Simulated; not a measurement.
# F7Zn2Ag4B2, a composed functional: a self-consistent calculation at fixed positions

Program: an electronic-structure code (development build), plane waves with its own PAW datasets. The cell is a crystal's, with a point defect. It was generated, and needn't be a real material.

## Input

Lengths are in Å, energies in eV and positions fractional. Keys for the starting density, mixing and convergence are left out.

```yaml
crystal:
  lattice:
    - [7.316972, 0.001168, 0.03003]
    - [0.000919, 5.790453, -0.00903]
    - [0.047423, -0.00885, 5.666988]
  atoms:
    - { symbol: F, position: [0.278483, 0.782507, 0.322256] }
    - { symbol: F, position: [0.758772, 0.22238, 0.834454] }
    - { symbol: Zn, position: [0.050865, 0.179302, 0.014677] }
    - { symbol: Zn, position: [0.507348, 0.810525, 0.491865] }
    - { symbol: F, position: [0.740726, 0.655867, 0.430895] }
    - { symbol: F, position: [0.266039, 0.346106, 0.931707] }
    - { symbol: F, position: [0.539011, 0.101853, 0.380958] }
    - { symbol: F, position: [0.052552, 0.856406, 0.869709] }
    - { symbol: Ag, position: [0.748154, 0.679974, 0.99389] }
    - { symbol: Ag, position: [0.260121, 0.309073, 0.480969] }
    - { symbol: B, position: [0.249258, 0.687431, 0.029361] }
    - { symbol: B, position: [0.759565, 0.309993, 0.539333] }
    - { symbol: F, position: [0.939349, 0.166576, 0.350627] }
    - { symbol: Ag, position: [0.507149, 0.19138, 0.030964] }
    - { symbol: Ag, position: [0.01994, 0.810617, 0.497756] }
kpoints:
  mp_grid: { grid: [3, 3, 3], shift: [0.0, 0.5, 0.5] }
magnetization:
  spin_polarized: false
scf:
  occupations: { method: gaussian, width: 0.0199 }
  lower_state_search: "off"
hamiltonian:
  pseudopotentials: { kind: paw }
  xc: { exchange: { b88: 0.81, rpw86: 0.19 }, correlation: lyp }
basis:
  ecutwfc: 420
```

## Result

- Free energy: -43092.7119 eV per cell, -2872.8475 eV per atom (its zero depends on the PAW datasets)
- Energy extrapolated to zero smearing: -43092.7110 eV per cell
- Valence electrons: 155
- k-points at the start of the run: 14
- Spin: not polarised

Electrons near each atom are the smooth valence density's integral over a sphere (radii in Å: F 0.96, Zn 1.40, Ag 1.40, B 1.15). The spheres may overlap, only waves up to 11 Å⁻¹ are summed, and the values aren't ionic charges.

| Atom | Electrons |
|---|---|
| F 1 | 6.73 |
| F 2 | 6.67 |
| Zn 3 | 11.28 |
| Zn 4 | 11.67 |
| F 5 | 6.68 |
| F 6 | 6.72 |
| F 7 | 6.76 |
| F 8 | 6.69 |
| Ag 9 | 17.81 |
| Ag 10 | 17.85 |
| B 11 | 2.14 |
| B 12 | 2.17 |
| F 13 | 6.67 |
| Ag 14 | 18.13 |
| Ag 15 | 18.03 |

Long-wave Fourier components of the smooth valence density, as its integral over the cell times exp(-iG·r), in electrons:

| h k l | d, Å | Re | Im |
|---|---|---|---|
| 1 0 0 | 7.316 | 2.26 | -2.25 |
| 0 1 0 | 5.790 | 13.4 | -4.60 |
| 0 0 1 | 5.667 | -3.93 | -11.3 |
| 1 1 0 | 4.541 | -16.6 | 12.4 |
| 1 -1 0 | 4.540 | 22.6 | -15.5 |
| 1 0 1 | 4.507 | -10.1 | 24.5 |
| 1 0 -1 | 4.453 | -0.79 | 9.59 |
| 0 1 -1 | 4.056 | -3.53 | -15.7 |
| 0 1 1 | 4.044 | -3.61 | -24.7 |
| 2 0 0 | 3.658 | 4.15 | -8.64 |
| 1 -1 1 | 3.561 | 6.82 | -5.33 |
| 1 1 1 | 3.553 | -7.12 | 2.83 |
| 1 1 -1 | 3.535 | 2.89 | -6.52 |
| 1 -1 -1 | 3.526 | 1.38 | -13.6 |

This state isn't known to be the ground state.
